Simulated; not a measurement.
# Ru6Zr5Si6, a composed functional: a self-consistent calculation at fixed positions

Program: an electronic-structure code (development build), plane waves with its own PAW datasets. The cell is a crystal's, with a point defect. It was generated, and needn't be a real material.

## Input

Lengths are in Å, energies in eV and positions fractional. Keys for the starting density, mixing and convergence are left out.

```yaml
crystal:
  lattice:
    - [3.324352, 5.708507, 0.015646]
    - [-3.298368, 5.70343, 3.62504]
    - [0.030271, 0.002373, 7.27389]
  atoms:
    - { symbol: Ru, position: [0.249866, 0.745301, 0.136681] }
    - { symbol: Ru, position: [0.257345, 0.752195, 0.617591] }
    - { symbol: Ru, position: [0.750946, 0.016727, 0.983897] }
    - { symbol: Ru, position: [0.75385, 0.003753, 0.503779] }
    - { symbol: Ru, position: [0.99836, 0.249618, 0.383234] }
    - { symbol: Ru, position: [0.988323, 0.264986, 0.874858] }
    - { symbol: Zr, position: [0.569685, 0.438502, 0.021381] }
    - { symbol: Zr, position: [0.581027, 0.42171, 0.539542] }
    - { symbol: Zr, position: [0.424434, 0.987385, 0.755403] }
    - { symbol: Zr, position: [0.998988, 0.586659, 0.452767] }
    - { symbol: Zr, position: [0.995881, 0.577204, 0.957157] }
    - { symbol: Si, position: [0.002532, 0.99471, 0.235154] }
    - { symbol: Si, position: [0.988306, 0.009263, 0.756793] }
    - { symbol: Si, position: [0.31925, 0.324683, 0.339044] }
    - { symbol: Si, position: [0.338474, 0.317421, 0.84734] }
    - { symbol: Si, position: [0.663492, 0.674974, 0.167694] }
    - { symbol: Si, position: [0.667773, 0.676122, 0.669539] }
kpoints:
  mp_grid: { grid: [3, 3, 3], shift: [0.0, 0.5, 0.5] }
magnetization:
  spin_polarized: false
scf:
  occupations: { method: fermi_dirac }
  lower_state_search: "off"
hamiltonian:
  pseudopotentials: { kind: paw }
  xc:
    exchange: { pbe: { weight: 1.0, kappa: 0.901, mu: 0.2264 } }
    correlation: pbe
basis:
  ecutwfc: 420
```

## Result

- Free energy: -60096.4974 eV per cell, -3535.0881 eV per atom (its zero depends on the PAW datasets)
- Energy extrapolated to zero smearing: -60096.3468 eV per cell
- Valence electrons: 180
- k-points at the start of the run: 14
- Spin: not polarised

Electrons near each atom are the smooth valence density's integral over a sphere (radii in Å: Ru 1.40, Zr 1.40, Si 1.40). The spheres may overlap, only waves up to 11 Å⁻¹ are summed, and the values aren't ionic charges.

| Atom | Electrons |
|---|---|
| Ru 1 | 15.41 |
| Ru 2 | 15.29 |
| Ru 3 | 15.49 |
| Ru 4 | 15.29 |
| Ru 5 | 15.36 |
| Ru 6 | 15.46 |
| Zr 7 | 10.20 |
| Zr 8 | 10.21 |
| Zr 9 | 10.25 |
| Zr 10 | 10.21 |
| Zr 11 | 10.23 |
| Si 12 | 4.05 |
| Si 13 | 4.15 |
| Si 14 | 3.77 |
| Si 15 | 3.77 |
| Si 16 | 3.77 |
| Si 17 | 3.96 |

Long-wave Fourier components of the smooth valence density, as its integral over the cell times exp(-iG·r), in electrons:

| h k l | d, Å | Re | Im |
|---|---|---|---|
| 0 0 1 | 6.161 | -0.60 | 11.8 |
| 0 1 1 | 6.123 | 0.41 | 8.93 |
| 1 0 0 | 5.742 | 20.9 | 5.93 |
| 0 1 0 | 5.733 | 2.12 | 0.23 |
| 1 1 0 | 5.705 | 22.9 | 2.84 |
| 1 1 1 | 4.902 | 3.90 | -7.32 |
| 1 0 -1 | 4.879 | -0.45 | 10.3 |
| 1 0 1 | 3.744 | -1.17 | -6.39 |
| 1 -1 -1 | 3.717 | -2.01 | 6.69 |
| 1 1 -1 | 3.714 | -4.35 | 6.53 |
| 1 2 1 | 3.707 | 4.83 | -4.43 |
| 0 1 2 | 3.637 | 34.6 | -4.63 |
| 0 1 -1 | 3.393 | -2.99 | -8.25 |
| 0 2 1 | 3.374 | -0.23 | 7.42 |

This state isn't known to be the ground state.
